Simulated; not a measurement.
# B4Te4S8, a composed functional: a self-consistent calculation at fixed positions

Program: an electronic-structure code (development build), plane waves with its own PAW datasets. The cell is a known structure type with other elements put in, then strained and with its atoms displaced. It was generated, and needn't be a real material.

## Input

Lengths are in Å, energies in eV and positions fractional. Keys for the starting density, mixing and convergence are left out.

```yaml
crystal:
  lattice:
    - [3.891441, -0.006248, -0.028721]
    - [-0.021347, 13.917, -0.12375]
    - [-0.049957, -0.062996, 6.809586]
  atoms:
    - { symbol: B, position: [0.983235, 0.354242, 0.563295] }
    - { symbol: B, position: [0.99913, 0.644902, 0.070384] }
    - { symbol: B, position: [0.01047, 0.147936, 0.233141] }
    - { symbol: B, position: [0.002903, 0.853575, 0.729882] }
    - { symbol: Te, position: [0.477424, 0.3937, 0.073752] }
    - { symbol: Te, position: [0.486216, 0.598295, 0.577584] }
    - { symbol: Te, position: [0.499499, 0.109066, 0.751176] }
    - { symbol: Te, position: [0.496329, 0.885527, 0.255704] }
    - { symbol: S, position: [0.992971, 0.515336, 0.286878] }
    - { symbol: S, position: [0.995019, 0.483523, 0.797948] }
    - { symbol: S, position: [0.012386, 0.238129, 0.974735] }
    - { symbol: S, position: [0.994827, 0.764833, 0.456882] }
    - { symbol: S, position: [0.498825, 0.273798, 0.464961] }
    - { symbol: S, position: [0.500003, 0.722096, 0.972921] }
    - { symbol: S, position: [0.993997, 0.030772, 0.459481] }
    - { symbol: S, position: [0.016991, 0.972807, 0.966704] }
kpoints:
  mp_grid: { grid: [5, 2, 3], shift: [0.5, 0.5, 0.0] }
magnetization:
  spin_polarized: false
scf:
  occupations: { method: fermi_dirac, width: 0.012 }
  lower_state_search: "off"
hamiltonian:
  pseudopotentials: { kind: paw }
  xc: { exchange: pbe, correlation: pbe }
basis:
  ecutwfc: 420
```

## Result

- Free energy: -35743.7409 eV per cell, -2233.9838 eV per atom (its zero depends on the PAW datasets)
- Energy extrapolated to zero smearing: -35743.7381 eV per cell
- Valence electrons: 124
- k-points at the start of the run: 15
- Spin: not polarised

Electrons near each atom are the smooth valence density's integral over a sphere (radii in Å: B 1.15, Te 1.40, S 1.32). The spheres may overlap, only waves up to 11 Å⁻¹ are summed, and the values aren't ionic charges.

| Atom | Electrons |
|---|---|
| B 1 | 2.07 |
| B 2 | 2.08 |
| B 3 | 2.08 |
| B 4 | 2.05 |
| Te 5 | 13.82 |
| Te 6 | 13.81 |
| Te 7 | 13.79 |
| Te 8 | 13.79 |
| S 9 | 5.03 |
| S 10 | 5.03 |
| S 11 | 5.07 |
| S 12 | 5.05 |
| S 13 | 5.02 |
| S 14 | 5.02 |
| S 15 | 5.02 |
| S 16 | 5.01 |

Long-wave Fourier components of the smooth valence density, as its integral over the cell times exp(-iG·r), in electrons:

| h k l | d, Å | Re | Im |
|---|---|---|---|
| 0 1 0 | 13.915 | -2.24 | -0.45 |
| 0 2 0 | 6.958 | 9.82 | 0.34 |
| 0 0 1 | 6.808 | 0.21 | -0.91 |
| 0 1 -1 | 6.160 | -9.17 | -10.3 |
| 0 1 1 | 6.072 | 8.15 | -10.7 |
| 0 2 -1 | 4.911 | -29.6 | 14.3 |
| 0 2 1 | 4.822 | 28.0 | 18.1 |
| 0 3 0 | 4.638 | -3.01 | -0.03 |
| 1 0 0 | 3.891 | -23.7 | -2.96 |
| 0 3 -1 | 3.866 | -8.02 | -14.6 |
| 0 3 1 | 3.801 | 11.8 | -13.7 |
| 1 -1 0 | 3.751 | 2.81 | 1.04 |
| 1 1 0 | 3.744 | 1.77 | 1.13 |
| 0 4 0 | 3.479 | -20.5 | -3.15 |

This state isn't known to be the ground state.
